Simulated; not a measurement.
# Li2Ta2O6, BLYP: a self-consistent calculation at fixed positions

Program: an electronic-structure code (development build), plane waves with its own PAW datasets. The cell matches entry 2101846 of the Crystallography Open Database, at 1.046 times its volume per atom.

## Input

Lengths are in Å, energies in eV and positions fractional. Keys for the starting density, mixing and convergence are left out.

```yaml
crystal:
  lattice:
    - [2.616319, 4.531593, 0.0]
    - [-2.616319, 4.531593, 0.0]
    - [0.0, -3.021062, 4.664429]
  atoms:
    - { symbol: Li, position: [0.2808, 0.2808, 0.8424] }
    - { symbol: Li, position: [0.7808, 0.7808, 0.3424] }
    - { symbol: Ta, position: [0.0009, 0.0009, 0.0027] }
    - { symbol: Ta, position: [0.5009, 0.5009, 0.5027] }
    - { symbol: O, position: [0.11927, 0.3637, 0.2094] }
    - { symbol: O, position: [0.72643, 0.11927, 0.2094] }
    - { symbol: O, position: [0.3637, 0.72643, 0.2094] }
    - { symbol: O, position: [0.22643, 0.8637, 0.7094] }
    - { symbol: O, position: [0.8637, 0.61927, 0.7094] }
    - { symbol: O, position: [0.61927, 0.22643, 0.7094] }
kpoints:
  mp_grid: { grid: [4, 4, 4], shift: [0.0, 0.0, 0.0] }
magnetization:
  spin_polarized: false
scf:
  occupations: { method: fermi_dirac }
  lower_state_search: "off"
hamiltonian:
  pseudopotentials: { kind: paw }
  xc: blyp
basis:
  ecutwfc: 420
```

## Result

- Free energy: -23752.1709 eV per cell, -2375.2171 eV per atom (its zero depends on the PAW datasets)
- Energy extrapolated to zero smearing: -23752.1709 eV per cell
- Valence electrons: 68
- k-points at the start of the run: 13
- Spin: not polarised

Electrons near each atom are the smooth valence density's integral over a sphere (radii in Å: Li 1.40, Ta 1.40, O 0.95). The spheres may overlap, only waves up to 11 Å⁻¹ are summed, and the values aren't ionic charges.

| Atom | Electrons |
|---|---|
| Li 1 | 3.09 |
| Li 2 | 3.09 |
| Ta 3 | 11.69 |
| Ta 4 | 11.69 |
| O 5 | 5.78 |
| O 6 | 5.78 |
| O 7 | 5.78 |
| O 8 | 5.78 |
| O 9 | 5.78 |
| O 10 | 5.78 |

Long-wave Fourier components of the smooth valence density, as its integral over the cell times exp(-iG·r), in electrons:

| h k l | d, Å | Re | Im |
|---|---|---|---|
| 0 1 -1 | 3.804 | 16.3 | -3.21 |
| 1 0 -1 | 3.804 | 16.3 | -3.21 |
| 1 1 0 | 3.804 | 16.3 | 3.21 |
| 1 1 -2 | 2.769 | 10.3 | 3.21 |
| 0 1 1 | 2.769 | 10.3 | -3.21 |
| 1 0 1 | 2.769 | 10.3 | -3.21 |
| 1 2 -1 | 2.616 | 2.80 | 0.00 |
| 1 -1 0 | 2.616 | 2.80 | 0.00 |
| 2 1 -1 | 2.616 | 2.80 | 0.00 |
| 0 0 2 | 2.332 | -11.4 | -8.14 |
| 1 2 -2 | 2.282 | -16.6 | 4.37 |
| 1 -1 1 | 2.282 | 16.6 | 4.37 |
| 1 -1 -1 | 2.282 | -16.6 | 4.37 |
| 2 1 -2 | 2.282 | 16.6 | -4.37 |

This state isn't known to be the ground state.
